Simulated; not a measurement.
# Ca8O15, r2SCAN: a self-consistent calculation at fixed positions

Program: an electronic-structure code (development build), plane waves with its own PAW datasets. The cell is a crystal's, with a point defect. It was generated, and needn't be a real material.

## Input

Lengths are in Å, energies in eV and positions fractional. Keys for the starting density, mixing and convergence are left out.

```yaml
crystal:
  lattice:
    - [-2.661241, 5.400608, 2.75267]
    - [5.60205, 0.21687, 5.351168]
    - [2.923254, 5.445751, -2.580943]
  atoms:
    - { symbol: Ca, position: [0.997968, 0.003095, 0.999381] }
    - { symbol: Ca, position: [0.997992, 0.502841, 0.009094] }
    - { symbol: Ca, position: [0.505529, 0.499423, 0.495944] }
    - { symbol: Ca, position: [0.503294, 0.746306, 0.999064] }
    - { symbol: Ca, position: [0.498064, 0.006344, 0.498365] }
    - { symbol: Ca, position: [0.505415, 0.248684, 0.00499] }
    - { symbol: Ca, position: [0.99122, 0.247908, 0.51169] }
    - { symbol: Ca, position: [0.002014, 0.74811, 0.49487] }
    - { symbol: O, position: [0.122648, 0.250364, 0.137447] }
    - { symbol: O, position: [0.129633, 0.751328, 0.12142] }
    - { symbol: O, position: [0.618454, 0.745475, 0.623409] }
    - { symbol: O, position: [0.62879, 0.250395, 0.634262] }
    - { symbol: O, position: [0.627777, 0.502519, 0.124692] }
    - { symbol: O, position: [0.133761, 0.505647, 0.620977] }
    - { symbol: O, position: [0.124338, 0.998033, 0.627248] }
    - { symbol: O, position: [0.374967, 0.74633, 0.379514] }
    - { symbol: O, position: [0.380692, 0.249785, 0.372778] }
    - { symbol: O, position: [0.872264, 0.000819, 0.370496] }
    - { symbol: O, position: [0.863568, 0.253324, 0.871585] }
    - { symbol: O, position: [0.87313, 0.499982, 0.376854] }
    - { symbol: O, position: [0.88677, 0.754989, 0.866727] }
    - { symbol: O, position: [0.376325, 0.494582, 0.883311] }
    - { symbol: O, position: [0.378969, 0.99766, 0.871012] }
kpoints:
  mp_grid: { grid: [3, 3, 3], shift: [0.0, 0.5, 0.5] }
magnetization:
  spin_polarized: false
scf:
  occupations: { method: gaussian, width: 0.1468 }
  lower_state_search: "off"
hamiltonian:
  pseudopotentials: { kind: paw }
  xc: r2scan
basis:
  ecutwfc: 500
```

## Result

- Free energy: -23096.1505 eV per cell, -1004.1805 eV per atom (its zero depends on the PAW datasets)
- Energy extrapolated to zero smearing: -23095.9355 eV per cell
- Valence electrons: 170
- k-points at the start of the run: 14
- Spin: not polarised

Electrons near each atom are the smooth valence density's integral over a sphere (radii in Å: Ca 1.40, O 0.95). The spheres may overlap, only waves up to 11 Å⁻¹ are summed, and the values aren't ionic charges.

| Atom | Electrons |
|---|---|
| Ca 1 | 8.61 |
| Ca 2 | 8.64 |
| Ca 3 | 8.69 |
| Ca 4 | 8.63 |
| Ca 5 | 8.64 |
| Ca 6 | 8.66 |
| Ca 7 | 8.68 |
| Ca 8 | 8.66 |
| O 9 | 5.42 |
| O 10 | 5.44 |
| O 11 | 5.42 |
| O 12 | 5.44 |
| O 13 | 5.46 |
| O 14 | 5.42 |
| O 15 | 5.44 |
| O 16 | 5.46 |
| O 17 | 5.47 |
| O 18 | 5.47 |
| O 19 | 5.49 |
| O 20 | 5.45 |
| O 21 | 5.45 |
| O 22 | 5.43 |
| O 23 | 5.46 |

Long-wave Fourier components of the smooth valence density, as its integral over the cell times exp(-iG·r), in electrons:

| h k l | d, Å | Re | Im |
|---|---|---|---|
| 0 1 0 | 7.730 | -6.25 | -0.19 |
| 0 0 1 | 6.313 | -4.41 | 3.62 |
| 1 0 0 | 6.255 | 3.48 | -2.80 |
| 1 0 1 | 5.417 | -0.45 | -5.13 |
| 0 1 1 | 5.066 | -3.76 | 4.84 |
| 1 -1 0 | 4.873 | 2.62 | -4.89 |
| 1 1 0 | 4.851 | 6.29 | -3.32 |
| 0 1 -1 | 4.731 | -3.82 | -4.85 |
| 1 1 1 | 4.557 | 0.70 | -3.45 |
| 1 -1 1 | 4.324 | 0.22 | -6.07 |
| 0 2 0 | 3.865 | -5.24 | -1.58 |
| 1 0 -1 | 3.857 | 5.18 | 0.20 |
| 1 -1 -1 | 3.515 | 4.89 | 0.56 |
| 0 2 1 | 3.404 | -3.66 | 3.38 |

This state isn't known to be the ground state.
